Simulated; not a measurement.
# La2H4, r2SCAN: a self-consistent calculation at fixed positions

Program: an electronic-structure code (development build), plane waves with its own PAW datasets. The cell is strained, with displaced atoms. It was generated, and needn't be a real material.

## Input

Lengths are in Å, energies in eV and positions fractional. Keys for the starting density, mixing and convergence are left out.

```yaml
crystal:
  lattice:
    - [-2.843031, 0.050483, 2.826112]
    - [2.842295, 0.023569, 2.825377]
    - [-0.026914, 5.613225, 0.074053]
  atoms:
    - { symbol: La, position: [0.993438, 0.01062, 0.988274] }
    - { symbol: La, position: [0.466447, 0.51533, 0.483891] }
    - { symbol: H, position: [0.015753, 0.449419, 0.237827] }
    - { symbol: H, position: [0.534265, 0.006204, 0.731996] }
    - { symbol: H, position: [0.965561, 0.495459, 0.742775] }
    - { symbol: H, position: [0.486321, 0.997974, 0.27061] }
kpoints:
  mp_grid: { grid: [5, 5, 3], shift: [0.0, 0.0, 0.0] }
magnetization:
  spin_polarized: false
scf:
  occupations: { method: fermi_dirac }
  lower_state_search: "off"
hamiltonian:
  pseudopotentials: { kind: paw }
  xc: r2scan
basis:
  ecutwfc: 500
```

## Result

- Free energy: -12597.2965 eV per cell, -2099.5494 eV per atom (its zero depends on the PAW datasets)
- Energy extrapolated to zero smearing: -12597.2559 eV per cell
- Valence electrons: 26
- k-points at the start of the run: 38
- Spin: not polarised

Electrons near each atom are the smooth valence density's integral over a sphere (radii in Å: La 1.40, H 0.66). The spheres may overlap, only waves up to 11 Å⁻¹ are summed, and the values aren't ionic charges.

| Atom | Electrons |
|---|---|
| La 1 | 8.15 |
| La 2 | 8.17 |
| H 3 | 0.69 |
| H 4 | 0.68 |
| H 5 | 0.68 |
| H 6 | 0.69 |

Long-wave Fourier components of the smooth valence density, as its integral over the cell times exp(-iG·r), in electrons:

| h k l | d, Å | Re | Im |
|---|---|---|---|
| 0 0 1 | 5.612 | -0.18 | -0.21 |
| 1 0 0 | 4.008 | 0.10 | -0.78 |
| 0 1 0 | 4.007 | 0.04 | -0.17 |
| 1 0 1 | 3.301 | 8.64 | 1.89 |
| 0 1 1 | 3.280 | 8.66 | 0.01 |
| 0 1 -1 | 3.243 | 8.77 | -1.46 |
| 1 0 -1 | 3.223 | 9.56 | 0.31 |
| 1 -1 0 | 2.843 | 4.19 | 1.77 |
| 1 1 0 | 2.825 | 4.26 | 0.09 |
| 0 0 2 | 2.806 | 4.09 | 1.09 |
| 1 1 1 | 2.550 | -0.03 | -0.47 |
| 1 -1 1 | 2.546 | 0.58 | -0.65 |
| 1 -1 -1 | 2.526 | -0.04 | -0.44 |
| 1 1 -1 | 2.497 | 0.35 | -0.34 |

This state isn't known to be the ground state.
